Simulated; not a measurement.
# Rb2CCl4, PBEsol: a self-consistent calculation at fixed positions

Program: an electronic-structure code (development build), plane waves with its own PAW datasets. The cell is a known structure type with other elements put in, at an estimated volume. It was generated, and needn't be a real material.

## Input

Lengths are in Å, energies in eV and positions fractional. Keys for the starting density, mixing and convergence are left out.

```yaml
crystal:
  lattice:
    - [0.0, 5.059447, 0.0]
    - [5.059447, 0.0, 0.0]
    - [2.529724, 2.529724, -7.757917]
  atoms:
    - { symbol: Rb, position: [0.362, 0.362, 0.276] }
    - { symbol: Rb, position: [0.638, 0.638, 0.724] }
    - { symbol: C, position: [0.0, 0.0, 0.0] }
    - { symbol: Cl, position: [0.6544, 0.1544, 0.6912] }
    - { symbol: Cl, position: [0.1544, 0.6544, 0.6912] }
    - { symbol: Cl, position: [0.3456, 0.8456, 0.3088] }
    - { symbol: Cl, position: [0.8456, 0.3456, 0.3088] }
kpoints:
  mp_grid: { grid: [4, 4, 3], shift: [0.5, 0.5, 0.5] }
magnetization:
  spin_polarized: false
scf:
  occupations: { method: gaussian, width: 0.1055 }
  lower_state_search: "off"
hamiltonian:
  pseudopotentials: { kind: paw }
  xc: pbesol
total_charge: 1
basis:
  ecutwfc: 420
```

## Result

- Free energy: -10918.6367 eV per cell, -1559.8052 eV per atom (its zero depends on the PAW datasets)
- Energy extrapolated to zero smearing: -10918.5746 eV per cell
- Valence electrons: 49
- k-points at the start of the run: 16
- Spin: not polarised

Electrons near each atom are the smooth valence density's integral over a sphere (radii in Å: Rb 1.40, C 1.06, Cl 1.28). The spheres may overlap, only waves up to 11 Å⁻¹ are summed, and the values aren't ionic charges.

| Atom | Electrons |
|---|---|
| Rb 1 | 7.69 |
| Rb 2 | 7.69 |
| C 3 | 2.65 |
| Cl 4 | 6.08 |
| Cl 5 | 6.08 |
| Cl 6 | 6.08 |
| Cl 7 | 6.08 |

Long-wave Fourier components of the smooth valence density, as its integral over the cell times exp(-iG·r), in electrons:

| h k l | d, Å | Re | Im |
|---|---|---|---|
| 0 0 1 | 7.758 | -8.21 | 0.00 |
| 0 1 0 | 4.810 | -5.24 | 0.00 |
| 0 1 1 | 4.810 | -5.24 | 0.00 |
| 1 0 0 | 4.810 | -5.24 | 0.00 |
| 1 0 1 | 4.810 | -5.24 | 0.00 |
| 0 0 2 | 3.879 | -21.7 | 0.00 |
| 0 1 2 | 3.617 | 11.1 | 0.00 |
| 0 1 -1 | 3.617 | 11.1 | 0.00 |
| 1 0 2 | 3.617 | 11.1 | 0.00 |
| 1 0 -1 | 3.617 | 11.1 | 0.00 |
| 1 1 1 | 3.578 | -4.72 | 0.00 |
| 1 -1 0 | 3.578 | -4.72 | 0.00 |
| 1 1 0 | 3.249 | 6.09 | 0.00 |
| 1 1 2 | 3.249 | 6.09 | 0.00 |

This state isn't known to be the ground state.
